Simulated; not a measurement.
# ReAg2Hg6, r2SCAN: a self-consistent calculation at fixed positions

Program: an electronic-structure code (development build), plane waves with its own PAW datasets. The cell is a known structure type with other elements put in, then strained and with its atoms displaced. It was generated, and needn't be a real material.

## Input

Lengths are in Å, energies in eV and positions fractional. Keys for the starting density, mixing and convergence are left out.

```yaml
crystal:
  lattice:
    - [6.574796, -0.030946, -0.02459]
    - [-3.314198, 5.718587, -0.001506]
    - [-3.317194, 1.902991, 5.62239]
  atoms:
    - { symbol: Re, position: [0.527957, 0.492496, 0.519536] }
    - { symbol: Ag, position: [0.775155, 0.245627, 0.3008] }
    - { symbol: Ag, position: [0.261995, 0.771405, 0.744666] }
    - { symbol: Hg, position: [0.370564, 0.281753, 0.262839] }
    - { symbol: Hg, position: [0.736846, 0.874232, 0.247996] }
    - { symbol: Hg, position: [0.180084, 0.654745, 0.259729] }
    - { symbol: Hg, position: [0.59933, 0.741442, 0.713642] }
    - { symbol: Hg, position: [0.307739, 0.168512, 0.785912] }
    - { symbol: Hg, position: [0.824154, 0.341563, 0.754345] }
kpoints:
  mp_grid: { grid: [4, 4, 3], shift: [0.0, 0.0, 0.0] }
magnetization:
  spin_polarized: false
scf:
  occupations: { method: fermi_dirac }
  lower_state_search: "off"
hamiltonian:
  pseudopotentials: { kind: paw }
  xc: r2scan
basis:
  ecutwfc: 500
```

## Result

- Free energy: -109044.2553 eV per cell, -12116.0284 eV per atom (its zero depends on the PAW datasets)
- Energy extrapolated to zero smearing: -109044.1800 eV per cell
- Valence electrons: 173
- k-points at the start of the run: 26
- Spin: not polarised

Electrons near each atom are the smooth valence density's integral over a sphere (radii in Å: Re 1.40, Ag 1.40, Hg 1.40). The spheres may overlap, only waves up to 11 Å⁻¹ are summed, and the values aren't ionic charges.

| Atom | Electrons |
|---|---|
| Re 1 | 14.90 |
| Ag 2 | 18.10 |
| Ag 3 | 18.12 |
| Hg 4 | 18.88 |
| Hg 5 | 18.76 |
| Hg 6 | 18.71 |
| Hg 7 | 18.92 |
| Hg 8 | 18.81 |
| Hg 9 | 19.01 |

Long-wave Fourier components of the smooth valence density, as its integral over the cell times exp(-iG·r), in electrons:

| h k l | d, Å | Re | Im |
|---|---|---|---|
| 0 0 1 | 5.614 | -20.0 | 1.55 |
| 1 -1 -1 | 5.422 | -19.3 | 0.69 |
| 0 1 0 | 5.410 | -12.5 | -3.37 |
| 1 0 0 | 5.362 | -28.8 | 0.43 |
| 1 0 -1 | 4.724 | 1.74 | 1.07 |
| 1 -1 0 | 4.723 | -7.29 | 4.13 |
| 0 1 1 | 4.711 | 4.03 | -2.33 |
| 1 -1 -2 | 3.398 | 15.9 | 2.75 |
| 0 1 -1 | 3.395 | 20.5 | -0.76 |
| 1 0 1 | 3.367 | 20.5 | -16.9 |
| 1 -2 -1 | 3.305 | -4.16 | -0.87 |
| 2 -1 -1 | 3.287 | -0.96 | -2.36 |
| 1 1 0 | 3.278 | 10.5 | 0.56 |
| 1 0 -2 | 2.908 | 0.39 | -0.81 |

This state isn't known to be the ground state.
